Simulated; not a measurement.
# Lu2Te2O2, r2SCAN: a self-consistent calculation at fixed positions

Program: an electronic-structure code (development build), plane waves with its own PAW datasets. The cell is a known structure type with other elements put in, at an estimated volume, with no exact symmetry. It was generated, and needn't be a real material.

## Input

Lengths are in Å, energies in eV and positions fractional. Keys for the starting density, mixing and convergence are left out.

```yaml
crystal:
  lattice:
    - [3.9190805, 0.04282475, -0.07480002]
    - [0.04282475, 4.0412814, 0.04767684]
    - [-0.13677839, 0.08718296, 7.43248586]
  atoms:
    - { symbol: Lu, position: [0.214534, 0.249959, 0.178416] }
    - { symbol: Lu, position: [0.728364, 0.75316, 0.820128] }
    - { symbol: Te, position: [0.264862, 0.259209, 0.648672] }
    - { symbol: Te, position: [0.7553, 0.739194, 0.373445] }
    - { symbol: O, position: [0.768309, 0.239875, 0.015296] }
    - { symbol: O, position: [0.248878, 0.800168, 0.015099] }
kpoints:
  mp_grid: { grid: [5, 5, 3], shift: [0.0, 0.5, 0.0] }
magnetization:
  spin_polarized: false
scf:
  occupations: { method: fermi_dirac, width: 0.1424 }
  lower_state_search: "off"
hamiltonian:
  pseudopotentials: { kind: paw }
  xc: r2scan
basis:
  ecutwfc: 500
```

## Result

- Free energy: -44621.5548 eV per cell, -7436.9258 eV per atom (its zero depends on the PAW datasets)
- Energy extrapolated to zero smearing: -44621.4413 eV per cell
- Valence electrons: 94
- k-points at the start of the run: 38
- Spin: not polarised

Electrons near each atom are the smooth valence density's integral over a sphere (radii in Å: Lu 1.40, Te 1.40, O 0.95). The spheres may overlap, only waves up to 11 Å⁻¹ are summed, and the values aren't ionic charges.

| Atom | Electrons |
|---|---|
| Lu 1 | 22.94 |
| Lu 2 | 22.75 |
| Te 3 | 14.18 |
| Te 4 | 14.14 |
| O 5 | 5.67 |
| O 6 | 5.64 |

Long-wave Fourier components of the smooth valence density, as its integral over the cell times exp(-iG·r), in electrons:

| h k l | d, Å | Re | Im |
|---|---|---|---|
| 0 0 1 | 7.427 | 12.8 | 0.27 |
| 0 1 0 | 4.040 | 0.88 | -0.28 |
| 1 0 0 | 3.916 | 1.61 | 0.31 |
| 0 0 2 | 3.713 | -17.5 | -1.73 |
| 0 1 1 | 3.585 | -14.7 | -1.36 |
| 1 0 -1 | 3.520 | 18.6 | 5.91 |
| 0 1 -1 | 3.513 | 20.4 | -1.71 |
| 1 0 1 | 3.411 | -15.1 | -8.23 |
| 1 1 0 | 2.844 | -41.9 | -6.15 |
| 1 -1 0 | 2.781 | 41.2 | 4.39 |
| 0 1 2 | 2.767 | -40.9 | 1.81 |
| 1 0 -2 | 2.747 | 41.7 | 5.53 |
| 0 1 -2 | 2.702 | 43.3 | 2.12 |
| 1 1 -1 | 2.665 | 8.26 | -2.59 |

This state isn't known to be the ground state.
